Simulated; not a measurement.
# Mn2Li4O4, r2SCAN +U: a self-consistent calculation at fixed positions

Program: an electronic-structure code (development build), plane waves with its own PAW datasets. The cell is a known structure type with other elements put in, at an estimated volume. It was generated, and needn't be a real material.

## Input

Lengths are in Å, energies in eV and positions fractional. Keys for the starting density, mixing and convergence are left out.

```yaml
crystal:
  lattice:
    - [0.0, 2.850865, 0.0]
    - [3.839793, 0.0, 0.0]
    - [3.839794, 2.850864, -9.25941]
  atoms:
    - { symbol: Mn, position: [0.0, 0.5, 0.0], spin: 4.5 }
    - { symbol: Mn, position: [0.0, 0.5, 0.5], spin: 4.5 }
    - { symbol: Li, position: [0.293, 0.793, 0.207] }
    - { symbol: Li, position: [0.293, 0.793, 0.707] }
    - { symbol: Li, position: [0.707, 0.207, 0.293] }
    - { symbol: Li, position: [0.707, 0.207, 0.793] }
    - { symbol: O, position: [0.356, 0.356, 0.144] }
    - { symbol: O, position: [0.356, 0.356, 0.644] }
    - { symbol: O, position: [0.644, 0.644, 0.356] }
    - { symbol: O, position: [0.644, 0.644, 0.856] }
kpoints:
  mp_grid: { grid: [7, 5, 2], shift: [0.5, 0.0, 0.5] }
magnetization:
  spin_polarized: true
scf:
  occupations: { method: cold, width: 0.041 }
hamiltonian:
  pseudopotentials: { kind: paw }
  xc: r2scan
  hubbard:
    projectors: all-electron-ortho-atomic
    sites: [{ species: Mn, l: d, u_eff: 5.13 }]
    double_counting: amf
total_charge: 1
basis:
  ecutwfc: 500
```

## Result

- Free energy: -10924.9242 eV per cell, -1092.4924 eV per atom (its zero depends on the PAW datasets)
- Energy extrapolated to zero smearing: -10924.9242 eV per cell
- Valence electrons: 65
- k-points at the start of the run: 35 (the crystal's symmetry wasn't imposed)
- Spin: collinear
- Total spin moment of the cell: about 1.0 μB

Electrons near each atom are the smooth valence density's integral over a sphere (radii in Å: Mn 1.40, Li 1.40, O 0.95). The spheres may overlap, only waves up to 11 Å⁻¹ are summed, and the values aren't ionic charges. The spin moments are the program's own, from other spheres that don't overlap.

| Atom | Electrons | Spin moment, μB |
|---|---|---|
| Mn 1 | 14.76 | 0.27 |
| Mn 2 | 14.76 | 0.27 |
| Li 3 | 3.55 | 0.00 |
| Li 4 | 3.55 | 0.00 |
| Li 5 | 3.55 | 0.00 |
| Li 6 | 3.55 | 0.00 |
| O 7 | 5.75 | 0.04 |
| O 8 | 5.75 | 0.04 |
| O 9 | 5.75 | 0.04 |
| O 10 | 5.75 | 0.04 |

Long-wave Fourier components of the smooth valence density, as its integral over the cell times exp(-iG·r), in electrons:

| h k l | d, Å | Re | Im |
|---|---|---|---|
| 0 0 2 | 4.630 | 11.6 | 0.00 |
| 0 1 2 | 3.547 | -32.5 | 0.00 |
| 0 1 0 | 3.547 | -32.5 | 0.00 |
| 1 0 0 | 2.725 | 6.81 | 0.00 |
| 1 0 2 | 2.725 | 6.81 | 0.00 |
| 0 1 4 | 2.406 | -8.60 | 0.00 |
| 0 1 -2 | 2.406 | -8.56 | 0.00 |
| 0 0 4 | 2.315 | 7.43 | 0.00 |
| 1 1 2 | 2.289 | -9.06 | 0.00 |
| 1 -1 0 | 2.289 | -9.06 | 0.00 |
| 1 0 -2 | 2.094 | 32.1 | 0.00 |
| 1 0 4 | 2.094 | 32.1 | 0.00 |
| 1 -1 -2 | 2.052 | -13.1 | 0.00 |
| 1 1 0 | 2.052 | -13.0 | 0.00 |

This state isn't known to be the ground state.
